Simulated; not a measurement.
# TmF2H, r2SCANh: a self-consistent calculation at fixed positions

Program: an electronic-structure code (development build), plane waves with its own PAW datasets. The cell is a known structure type with other elements put in, at an estimated volume. It was generated, and needn't be a real material.

## Input

Lengths are in Å, energies in eV and positions fractional. Keys for the starting density, mixing and convergence are left out.

```yaml
crystal:
  lattice:
    - [3.355799, 0.0, 0.0]
    - [-1.677899, 2.906209, 0.0]
    - [-1.677899, 0.968732, 5.159444]
  atoms:
    - { symbol: Tm, position: [0.0, 0.0, 0.0] }
    - { symbol: F, position: [0.4051, 0.5949, 0.2153] }
    - { symbol: F, position: [0.5949, 0.4051, 0.7847] }
    - { symbol: H, position: [0.5, 0.5, 0.5] }
kpoints:
  mp_grid: { grid: [4, 4, 2], shift: [0, 0, 0] }
magnetization:
  spin_polarized: false
scf:
  occupations: { method: fermi_dirac }
hamiltonian:
  pseudopotentials: { kind: paw }
  xc: r2scanh
basis:
  ecutwfc: 500
```

## Result

The hybrid ran on the mesh above. Its free energy and density were then corrected to a 6×6×4 mesh, by adding the change that an r2SCAN run showed between the two meshes.

- Free energy: -14555.3210 eV per cell, -3638.8302 eV per atom (its zero depends on the PAW datasets)
- Valence electrons: 38
- Spin: not polarised

Electrons near each atom are the smooth valence density's integral over a sphere (radii in Å: Tm 1.40, F 0.96, H 0.66). The spheres may overlap, only waves up to 11 Å⁻¹ are summed, and the values aren't ionic charges.

| Atom | Electrons |
|---|---|
| Tm 1 | 21.20 |
| F 2 | 6.80 |
| F 3 | 6.80 |
| H 4 | 0.50 |

Long-wave Fourier components of the smooth valence density, as its integral over the cell times exp(-iG·r), in electrons:

| h k l | d, Å | Re | Im |
|---|---|---|---|
| 0 0 1 | 5.159 | 21.6 | 0.00 |
| 0 1 0 | 2.856 | 6.16 | 0.00 |
| 1 0 0 | 2.856 | 6.18 | 0.00 |
| 1 -1 -1 | 2.856 | 6.18 | 0.00 |
| 0 1 1 | 2.721 | 19.3 | 0.00 |
| 1 0 -1 | 2.721 | 19.3 | 0.00 |
| 1 -1 0 | 2.721 | 19.3 | 0.00 |
| 0 0 2 | 2.580 | 6.10 | 0.00 |
| 0 1 -1 | 2.324 | 7.09 | 0.00 |
| 1 0 1 | 2.324 | 7.10 | 0.00 |
| 1 -1 -2 | 2.324 | 7.10 | 0.00 |
| 0 1 2 | 2.119 | 20.6 | 0.00 |
| 1 0 -2 | 2.119 | 20.6 | 0.00 |
| 1 -1 1 | 2.119 | 20.6 | 0.00 |

A later search on this cell and these settings reached a state 10 meV per atom lower, so the state above isn't the ground state.
